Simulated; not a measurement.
# Zn2Cr4S8, BLYP +U: a self-consistent calculation at fixed positions

Program: an electronic-structure code (development build), plane waves with its own PAW datasets. The cell is disordered. It was generated, and needn't be a real material.

## Input

Lengths are in Å, energies in eV and positions fractional. Keys for the starting density, mixing and convergence are left out.

```yaml
crystal:
  lattice:
    - [5.618323, 0.497752, -1.638898]
    - [-0.086509, 6.370803, -1.020657]
    - [1.353101, -0.892222, 7.044296]
  atoms:
    - { symbol: Zn, position: [0.410309, 0.639441, 0.057518] }
    - { symbol: Zn, position: [0.386016, 0.857146, 0.791433] }
    - { symbol: Cr, position: [0.743757, 0.51379, 0.708641], spin: 3.0 }
    - { symbol: Cr, position: [0.8704, 0.406566, 0.082415], spin: 3.0 }
    - { symbol: Cr, position: [0.578731, 0.778676, 0.439168], spin: 3.0 }
    - { symbol: Cr, position: [0.129621, 0.970719, 0.304893], spin: -3.0 }
    - { symbol: S, position: [0.026193, 0.761599, 0.560505] }
    - { symbol: S, position: [0.260242, 0.480105, 0.328571] }
    - { symbol: S, position: [0.403703, 0.234506, 0.02493] }
    - { symbol: S, position: [0.941232, 0.863682, 0.937221] }
    - { symbol: S, position: [0.78054, 0.094211, 0.72221] }
    - { symbol: S, position: [0.21115, 0.478991, 0.717427] }
    - { symbol: S, position: [0.671422, 0.013522, 0.199572] }
    - { symbol: S, position: [0.46995, 0.213136, 0.495009] }
kpoints:
  mp_grid: { grid: [3, 3, 3], shift: [0.0, 0.5, 0.5] }
magnetization:
  spin_polarized: true
scf:
  occupations: { method: methfessel_paxton, width: 0.0971 }
hamiltonian:
  pseudopotentials: { kind: paw }
  xc: blyp
  hubbard:
    projectors: all-electron-ortho-atomic
    sites: [{ species: Cr, l: d, u_eff: 3.04 }]
basis:
  ecutwfc: 420
```

## Result

- Free energy: -27436.5178 eV per cell, -1959.7513 eV per atom (its zero depends on the PAW datasets)
- Energy extrapolated to zero smearing: -27436.5181 eV per cell
- Valence electrons: 128
- k-points at the start of the run: 14
- Spin: collinear
- Total spin moment of the cell: about 0.1 μB

Electrons near each atom are the smooth valence density's integral over a sphere (radii in Å: Zn 1.40, Cr 1.40, S 1.32). The spheres may overlap, only waves up to 11 Å⁻¹ are summed, and the values aren't ionic charges. The spin moments are the program's own, from other spheres that don't overlap.

| Atom | Electrons | Spin moment, μB |
|---|---|---|
| Zn 1 | 11.17 | -0.02 |
| Zn 2 | 11.15 | 0.01 |
| Cr 3 | 12.93 | -3.93 |
| Cr 4 | 12.80 | 4.16 |
| Cr 5 | 13.00 | 3.91 |
| Cr 6 | 12.89 | -4.03 |
| S 7 | 5.31 | 0.04 |
| S 8 | 5.26 | -0.08 |
| S 9 | 5.22 | -0.05 |
| S 10 | 5.23 | 0.10 |
| S 11 | 5.24 | -0.03 |
| S 12 | 5.24 | 0.01 |
| S 13 | 5.22 | -0.01 |
| S 14 | 5.28 | 0.02 |

Long-wave Fourier components of the smooth valence density, as its integral over the cell times exp(-iG·r), in electrons:

| h k l | d, Å | Re | Im |
|---|---|---|---|
| 0 0 1 | 6.923 | 2.01 | -0.34 |
| 0 1 0 | 6.172 | -4.08 | 20.0 |
| 1 0 0 | 5.818 | -11.5 | 2.25 |
| 0 1 -1 | 5.385 | -6.07 | 1.22 |
| 1 0 -1 | 4.628 | 12.8 | 3.80 |
| 1 1 0 | 4.438 | 7.05 | -22.0 |
| 1 0 1 | 4.299 | -5.72 | -5.86 |
| 1 1 -1 | 4.253 | 7.02 | -0.28 |
| 0 1 1 | 4.091 | -14.2 | -16.7 |
| 1 -1 0 | 4.055 | -6.75 | 0.71 |
| 1 -1 1 | 3.707 | -4.60 | -5.66 |
| 0 0 2 | 3.461 | -4.79 | -4.02 |
| 0 1 -2 | 3.441 | 3.51 | -22.1 |
| 1 1 1 | 3.372 | 11.5 | -7.98 |

This state isn't known to be the ground state.
